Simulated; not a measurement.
# In10N10, r2SCAN: a self-consistent calculation at fixed positions

Program: an electronic-structure code (development build), plane waves with its own PAW datasets. The cell is a slab in vacuum. It was generated, and needn't be a real material.

## Input

Lengths are in Å, energies in eV and positions fractional. Keys for the starting density, mixing and convergence are left out.

```yaml
crystal:
  lattice:
    - [3.584036, 0.0, 0.0]
    - [-1.86585, -6.427525, 0.0]
    - [0.0, 0.0, 30.21969048]
  atoms:
    - { symbol: In, position: [0.831229, 0.948521, 0.30356192] }
    - { symbol: In, position: [0.177301, 0.708406, 0.38601854] }
    - { symbol: In, position: [0.537202, 0.445566, 0.46889205] }
    - { symbol: In, position: [0.038464, 0.285211, 0.55306146] }
    - { symbol: In, position: [0.392871, 0.052713, 0.64663962] }
    - { symbol: In, position: [0.49546, 0.430888, 0.30030952] }
    - { symbol: In, position: [0.968256, 0.180244, 0.3907633] }
    - { symbol: In, position: [0.311365, 0.912673, 0.48159154] }
    - { symbol: In, position: [0.720465, 0.684292, 0.57330424] }
    - { symbol: In, position: [0.008827, 0.496157, 0.67255749] }
    - { symbol: "N", position: [0.914304, 0.281209, 0.33090575] }
    - { symbol: "N", position: [0.296849, 0.020204, 0.41375189] }
    - { symbol: "N", position: [0.663771, 0.731777, 0.50726091] }
    - { symbol: "N", position: [0.091613, 0.558948, 0.58800198] }
    - { symbol: "N", position: [0.472071, 0.316667, 0.67533069] }
    - { symbol: "N", position: [0.618423, 0.690522, 0.34118801] }
    - { symbol: "N", position: [0.011062, 0.424154, 0.43623869] }
    - { symbol: "N", position: [0.407313, 0.213352, 0.5173953] }
    - { symbol: "N", position: [0.842836, 0.975499, 0.59268514] }
    - { symbol: "N", position: [0.115045, 0.765054, 0.69969048] }
kpoints:
  mp_grid: { grid: [5, 3, 1], shift: [0.0, 0.5, 0.0] }
magnetization:
  spin_polarized: false
scf:
  occupations: { method: fermi_dirac }
hamiltonian:
  pseudopotentials: { kind: paw }
  xc: r2scan
basis:
  ecutwfc: 500
```

## Result

- Free energy: -59952.7709 eV per cell, -2997.6385 eV per atom (its zero depends on the PAW datasets)
- Energy extrapolated to zero smearing: -59952.5870 eV per cell
- Valence electrons: 180
- k-points at the start of the run: 8
- Spin: not polarised

Electrons near each atom are the smooth valence density's integral over a sphere (radii in Å: In 1.40, N 1.02). The spheres may overlap, only waves up to 11 Å⁻¹ are summed, and the values aren't ionic charges.

| Atom | Electrons |
|---|---|
| In 1 | 11.54 |
| In 2 | 11.55 |
| In 3 | 11.95 |
| In 4 | 11.92 |
| In 5 | 11.56 |
| In 6 | 11.51 |
| In 7 | 12.07 |
| In 8 | 11.54 |
| In 9 | 12.37 |
| In 10 | 11.89 |
| N 11 | 4.88 |
| N 12 | 4.92 |
| N 13 | 4.86 |
| N 14 | 5.01 |
| N 15 | 4.89 |
| N 16 | 4.93 |
| N 17 | 4.94 |
| N 18 | 4.99 |
| N 19 | 4.72 |
| N 20 | 4.51 |

Long-wave Fourier components of the smooth valence density, as its integral over the cell times exp(-iG·r), in electrons:

| h k l | d, Å | Re | Im |
|---|---|---|---|
| 0 0 1 | 30.220 | -127 | -11.1 |
| 0 0 2 | 15.110 | 23.3 | 6.71 |
| 0 0 3 | 10.073 | 34.3 | 5.42 |
| 0 0 4 | 7.555 | -16.9 | -7.40 |
| 0 1 0 | 6.428 | -8.93 | -3.04 |
| 0 1 1 | 6.287 | 3.97 | -2.19 |
| 0 1 -1 | 6.287 | 6.91 | 6.23 |
| 0 0 5 | 6.044 | -19.7 | -0.93 |
| 0 1 2 | 5.915 | 0.80 | 4.38 |
| 0 1 -2 | 5.915 | -0.24 | -3.85 |
| 0 1 3 | 5.418 | -0.47 | -2.39 |
| 0 1 -3 | 5.418 | -0.33 | -0.91 |
| 0 0 6 | 5.037 | 19.2 | 3.26 |
| 0 1 4 | 4.896 | -1.78 | -0.74 |

This state isn't known to be the ground state.
